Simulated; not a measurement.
# Te6NiK2, PBE: a self-consistent calculation at fixed positions

Program: an electronic-structure code (development build), plane waves with its own PAW datasets. The cell is disordered. It was generated, and needn't be a real material.

## Input

Lengths are in Å, energies in eV and positions fractional. Keys for the starting density, mixing and convergence are left out.

```yaml
crystal:
  lattice:
    - [6.427665, 1.218368, 0.733467]
    - [-1.351136, 5.660336, -0.19384]
    - [-0.774578, 1.264235, 7.297524]
  atoms:
    - { symbol: Te, position: [0.774088, 0.897139, 0.763541] }
    - { symbol: Te, position: [0.006291, 0.490806, 0.554556] }
    - { symbol: Te, position: [0.358269, 0.175002, 0.215277] }
    - { symbol: Te, position: [0.446909, 0.598201, 0.447456] }
    - { symbol: Te, position: [0.978403, 0.869149, 0.244097] }
    - { symbol: Te, position: [0.458496, 0.666802, 0.041486] }
    - { symbol: Ni, position: [0.725908, 0.174753, 0.413022] }
    - { symbol: K, position: [0.944507, 0.412168, 0.013745] }
    - { symbol: K, position: [0.283644, 0.020484, 0.678827] }
kpoints:
  mp_grid: { grid: [3, 3, 3], shift: [0.0, 0.5, 0.0] }
magnetization:
  spin_polarized: false
scf:
  occupations: { method: fermi_dirac }
  lower_state_search: "off"
hamiltonian:
  pseudopotentials: { kind: paw }
  xc: pbe
basis:
  ecutwfc: 420
```

## Result

- Free energy: -50795.4549 eV per cell, -5643.9394 eV per atom (its zero depends on the PAW datasets)
- Energy extrapolated to zero smearing: -50795.3260 eV per cell
- Valence electrons: 132
- k-points at the start of the run: 14
- Spin: not polarised

Electrons near each atom are the smooth valence density's integral over a sphere (radii in Å: Te 1.40, Ni 1.38, K 1.40). The spheres may overlap, only waves up to 11 Å⁻¹ are summed, and the values aren't ionic charges.

| Atom | Electrons |
|---|---|
| Te 1 | 14.03 |
| Te 2 | 14.01 |
| Te 3 | 14.03 |
| Te 4 | 13.98 |
| Te 5 | 14.02 |
| Te 6 | 14.02 |
| Ni 7 | 17.12 |
| K 8 | 7.87 |
| K 9 | 7.88 |

Long-wave Fourier components of the smooth valence density, as its integral over the cell times exp(-iG·r), in electrons:

| h k l | d, Å | Re | Im |
|---|---|---|---|
| 0 0 1 | 7.346 | -18.5 | -20.0 |
| 1 0 0 | 6.567 | -2.55 | 7.96 |
| 0 1 0 | 5.741 | 3.54 | 5.26 |
| 1 0 1 | 5.016 | -12.7 | -0.10 |
| 0 1 1 | 4.919 | -7.90 | 11.4 |
| 1 0 -1 | 4.784 | 3.58 | -15.8 |
| 1 -1 0 | 4.450 | -0.65 | 12.3 |
| 0 1 -1 | 4.211 | 13.1 | 12.2 |
| 1 1 0 | 4.205 | 3.83 | 8.72 |
| 1 -1 -1 | 3.970 | 27.6 | 3.19 |
| 1 1 1 | 3.905 | 0.05 | -30.9 |
| 0 0 2 | 3.673 | 3.89 | -1.76 |
| 1 -1 1 | 3.662 | 4.13 | -5.42 |
| 1 1 -1 | 3.438 | -15.0 | 5.18 |

This state isn't known to be the ground state.
